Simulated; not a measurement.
# Si2La2, a composed functional: a self-consistent calculation at fixed positions

Program: an electronic-structure code (development build), plane waves with its own PAW datasets. The cell is a known structure type with other elements put in, at an estimated volume. It was generated, and needn't be a real material.

## Input

Lengths are in Å, energies in eV and positions fractional. Keys for the starting density, mixing and convergence are left out.

```yaml
crystal:
  lattice:
    - [4.478261, 0.0, 0.0]
    - [2.23913, -5.554284, 0.0]
    - [0.0, 0.0, -4.06787]
  atoms:
    - { symbol: Si, position: [0.0745, 0.851, 0.75] }
    - { symbol: Si, position: [0.9255, 0.149, 0.25] }
    - { symbol: La, position: [0.359, 0.282, 0.75] }
    - { symbol: La, position: [0.641, 0.718, 0.25] }
kpoints:
  mp_grid: { grid: [3, 2, 3], shift: [0, 0, 0] }
magnetization:
  spin_polarized: false
scf:
  occupations: { method: cold, width: 0.0627 }
hamiltonian:
  pseudopotentials: { kind: paw }
  xc:
    exchange: hjs_pbesol
    correlation: pbesol
    exx: { coeff: 0.219, omega: 0.196 }
basis:
  ecutwfc: 420
```

## Result

The hybrid ran on the mesh above. Its free energy and density were then corrected to a 4×3×5 mesh, by adding the change that a PBEsol run showed between the two meshes.

- Free energy: -13626.4044 eV per cell, -3406.6011 eV per atom (its zero depends on the PAW datasets)
- Valence electrons: 30
- k-points at the start of the run: 8
- Spin: not polarised

Electrons near each atom are the smooth valence density's integral over a sphere (radii in Å: Si 1.40, La 1.40). The spheres may overlap, only waves up to 11 Å⁻¹ are summed, and the values aren't ionic charges.

| Atom | Electrons |
|---|---|
| Si 1 | 3.30 |
| Si 2 | 3.30 |
| La 3 | 8.22 |
| La 4 | 8.22 |

Long-wave Fourier components of the smooth valence density, as its integral over the cell times exp(-iG·r), in electrons:

| h k l | d, Å | Re | Im |
|---|---|---|---|
| 0 1 0 | 5.554 | 0.21 | 0.00 |
| 1 0 0 | 4.154 | -4.09 | 0.00 |
| 1 1 0 | 4.154 | -4.11 | 0.00 |
| 0 1 1 | 3.282 | 6.66 | 0.00 |
| 0 1 -1 | 3.282 | -6.66 | 0.00 |
| 1 0 1 | 2.906 | 6.64 | 0.00 |
| 1 0 -1 | 2.906 | -6.64 | 0.00 |
| 1 1 1 | 2.906 | -6.64 | 0.00 |
| 1 1 -1 | 2.906 | 6.64 | 0.00 |
| 1 2 0 | 2.854 | 6.58 | 0.00 |
| 1 -1 0 | 2.854 | 6.57 | 0.00 |
| 0 2 0 | 2.777 | -7.00 | 0.00 |
| 1 2 1 | 2.336 | -2.72 | 0.00 |
| 1 2 -1 | 2.336 | 2.72 | 0.00 |

This state isn't known to be the ground state.
